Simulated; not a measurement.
# Sr2PdO3, r2SCAN: a self-consistent calculation at fixed positions

Program: an electronic-structure code (development build), plane waves with its own PAW datasets. The cell matches entry 1008073 of the Crystallography Open Database, at 1.013 times its volume per atom.

## Input

Lengths are in Å, energies in eV and positions fractional. Keys for the starting density, mixing and convergence are left out.

```yaml
crystal:
  lattice:
    - [-1.9934938, 1.77958237, 6.44747112]
    - [1.9934938, -1.77958237, 6.44747112]
    - [1.9934938, 1.77958237, -6.44747112]
  atoms:
    - { symbol: Sr, position: [0.355, 0.355, 0.0] }
    - { symbol: Sr, position: [0.645, 0.645, 0.0] }
    - { symbol: Pd, position: [0.0, 0.0, 0.0] }
    - { symbol: O, position: [0.0, 0.5, 0.5] }
    - { symbol: O, position: [0.16, 0.16, 0.0] }
    - { symbol: O, position: [0.84, 0.84, 0.0] }
kpoints:
  mp_grid: { grid: [5, 5, 7], shift: [0.5, 0.0, 0.5] }
magnetization:
  spin_polarized: false
scf:
  occupations: { method: fermi_dirac }
  lower_state_search: "off"
hamiltonian:
  pseudopotentials: { kind: paw }
  xc: r2scan
basis:
  ecutwfc: 500
```

## Result

- Free energy: -15807.6236 eV per cell, -2634.6039 eV per atom (its zero depends on the PAW datasets)
- Energy extrapolated to zero smearing: -15807.6206 eV per cell
- Valence electrons: 56
- k-points at the start of the run: 88
- Spin: not polarised

Electrons near each atom are the smooth valence density's integral over a sphere (radii in Å: Sr 1.40, Pd 1.40, O 0.95). The spheres may overlap, only waves up to 11 Å⁻¹ are summed, and the values aren't ionic charges.

| Atom | Electrons |
|---|---|
| Sr 1 | 8.10 |
| Sr 2 | 8.10 |
| Pd 3 | 17.64 |
| O 4 | 5.76 |
| O 5 | 5.65 |
| O 6 | 5.65 |

Long-wave Fourier components of the smooth valence density, as its integral over the cell times exp(-iG·r), in electrons:

| h k l | d, Å | Re | Im |
|---|---|---|---|
| 1 1 -1 | 6.447 | 12.9 | 0.00 |
| 1 0 -1 | 3.809 | 6.64 | 0.00 |
| 0 1 0 | 3.809 | 6.64 | 0.00 |
| 0 1 -1 | 3.431 | 16.2 | 0.00 |
| 1 0 0 | 3.431 | 16.2 | 0.00 |
| 2 2 -2 | 3.224 | 1.96 | 0.00 |
| 2 1 -2 | 2.923 | 6.29 | 0.00 |
| 1 2 -1 | 2.923 | 6.29 | 0.00 |
| 1 2 -2 | 2.741 | 14.0 | 0.00 |
| 2 1 -1 | 2.741 | 14.0 | 0.00 |
| 0 0 1 | 2.655 | 22.5 | 0.00 |
| 1 -1 0 | 2.655 | 22.5 | 0.00 |
| 1 1 -2 | 2.455 | 0.63 | 0.00 |
| 2 0 -1 | 2.455 | 0.63 | 0.00 |

This state isn't known to be the ground state.
